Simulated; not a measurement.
# SeF2Y2, r2SCAN: a self-consistent calculation at fixed positions

Program: an electronic-structure code (development build), plane waves with its own PAW datasets. The cell is a known structure type with other elements put in, at an estimated volume. It was generated, and needn't be a real material.

## Input

Lengths are in Å, energies in eV and positions fractional. Keys for the starting density, mixing and convergence are left out.

```yaml
crystal:
  lattice:
    - [1.987585, 3.442596, 0.0]
    - [-1.987585, 3.442596, 0.0]
    - [0.0, 0.0, 7.078359]
  atoms:
    - { symbol: Se, position: [0.0, 0.0, 0.0] }
    - { symbol: F, position: [0.3333, 0.3334, 0.62] }
    - { symbol: F, position: [0.6667, 0.6666, 0.38] }
    - { symbol: "Y", position: [0.3333, 0.3334, 0.29] }
    - { symbol: "Y", position: [0.6667, 0.6666, 0.71] }
kpoints:
  mp_grid: { grid: [5, 5, 3], shift: [0.0, 0.0, 0.5] }
magnetization:
  spin_polarized: false
scf:
  occupations: { method: fermi_dirac }
  lower_state_search: "off"
hamiltonian:
  pseudopotentials: { kind: paw }
  xc: r2scan
basis:
  ecutwfc: 500
```

## Result

- Free energy: -14825.9058 eV per cell, -2965.1812 eV per atom (its zero depends on the PAW datasets)
- Energy extrapolated to zero smearing: -14825.8840 eV per cell
- Valence electrons: 52
- k-points at the start of the run: 24
- Spin: not polarised

Electrons near each atom are the smooth valence density's integral over a sphere (radii in Å: Se 1.40, F 0.96, Y 1.40). The spheres may overlap, only waves up to 11 Å⁻¹ are summed, and the values aren't ionic charges.

| Atom | Electrons |
|---|---|
| Se 1 | 15.12 |
| F 2 | 6.78 |
| F 3 | 6.78 |
| Y 4 | 8.77 |
| Y 5 | 8.77 |

Long-wave Fourier components of the smooth valence density, as its integral over the cell times exp(-iG·r), in electrons:

| h k l | d, Å | Re | Im |
|---|---|---|---|
| 0 0 1 | 7.078 | 0.44 | 0.00 |
| 0 0 2 | 3.539 | 2.12 | 0.00 |
| 0 1 0 | 3.443 | 0.28 | 0.00 |
| 1 0 0 | 3.443 | 0.30 | 0.00 |
| 1 1 0 | 3.443 | 0.30 | 0.00 |
| 0 1 1 | 3.096 | 14.0 | 0.00 |
| 0 1 -1 | 3.096 | 18.9 | 0.00 |
| 1 0 1 | 3.096 | 13.9 | 0.00 |
| 1 0 -1 | 3.096 | 18.9 | 0.00 |
| 1 1 1 | 3.096 | 18.9 | 0.00 |
| 1 1 -1 | 3.096 | 13.9 | 0.00 |
| 0 1 2 | 2.468 | 7.77 | 0.00 |
| 0 1 -2 | 2.468 | 17.7 | 0.00 |
| 1 0 2 | 2.468 | 7.76 | 0.00 |

This state isn't known to be the ground state.
